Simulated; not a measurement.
# Se2Fe2, PBE: a self-consistent calculation at fixed positions

Program: an electronic-structure code (development build), plane waves with its own PAW datasets. The cell is a crystal's, with a point defect. It was generated, and needn't be a real material.

## Input

Lengths are in Å, energies in eV and positions fractional. Keys for the starting density, mixing and convergence are left out.

```yaml
crystal:
  lattice:
    - [3.737851, -0.005737, -0.041648]
    - [-0.005737, 3.753132, 0.055242]
    - [-0.060737, 0.080562, 5.406531]
  atoms:
    - { symbol: Se, position: [0.002754, 0.498377, 0.274572] }
    - { symbol: Fe, position: [0.491067, 0.002701, 0.729758], spin: 4, spin_axis: [0.78832, -0.55439, 0.26682] }
    - { symbol: Fe, position: [0.999153, 0.994927, 0.99839], spin: 4, spin_axis: [-0.3893, -0.92111, -0.00323] }
    - { symbol: Se, position: [0.487068, 0.510258, 0.992899] }
kpoints:
  mp_grid: { grid: [5, 5, 4], shift: [0.0, 0.0, 0.5] }
magnetization:
  noncollinear: true
  spin_orbit: false
scf:
  occupations: { method: gaussian, width: 0.0699 }
hamiltonian:
  pseudopotentials: { kind: paw }
  xc: pbe
basis:
  ecutwfc: 420
```

## Result

- Free energy: -19895.7026 eV per cell, -4973.9257 eV per atom (its zero depends on the PAW datasets)
- Energy extrapolated to zero smearing: -19895.6963 eV per cell
- Valence electrons: 64
- k-points at the start of the run: 50
- Spin: spinor wavefunctions
- Total spin moment of the cell: about (1.8, -4.8, 1.0) μB

Electrons near each atom are the smooth valence density's integral over a sphere (radii in Å: Se 1.40, Fe 1.40). The spheres may overlap, only waves up to 11 Å⁻¹ are summed, and the values aren't ionic charges. The spin moments are the program's own, under a smooth weight round each atom that overlaps its neighbours', so an atom can show some of a neighbour's spin and they needn't add up to the total.

| Atom | Electrons | Spin moment (x, y, z), μB |
|---|---|---|
| Se 1 | 15.24 | 0.02, -0.05, 0.01 |
| Fe 2 | 15.59 | 0.88, -2.36, 0.49 |
| Fe 3 | 15.93 | 0.77, -2.05, 0.42 |
| Se 4 | 15.45 | 0.02, -0.04, 0.01 |

Long-wave Fourier components of the smooth valence density, as the integral over the cell of the density times exp(-iG·r), in electrons:

| h k l | d, Å | Re | Im |
|---|---|---|---|
| 0 0 1 | 5.404 | 24.2 | 1.15 |
| 0 1 0 | 3.752 | 0.99 | 0.87 |
| 1 0 0 | 3.737 | 0.23 | -1.84 |
| 0 1 1 | 3.126 | 1.04 | 23.3 |
| 1 0 -1 | 3.106 | -0.20 | 22.1 |
| 1 0 1 | 3.042 | 0.80 | -23.3 |
| 0 1 -1 | 3.040 | 0.98 | -20.7 |
| 0 0 2 | 2.702 | 0.59 | 1.69 |
| 1 -1 0 | 2.651 | -0.02 | 0.67 |
| 1 1 0 | 2.644 | 0.06 | 0.22 |
| 1 -1 -1 | 2.416 | 20.7 | 1.29 |
| 1 1 1 | 2.380 | 21.9 | 0.36 |
| 1 1 -1 | 2.370 | 21.0 | 0.76 |
| 1 -1 1 | 2.346 | 22.0 | 0.88 |

This state isn't known to be the ground state.
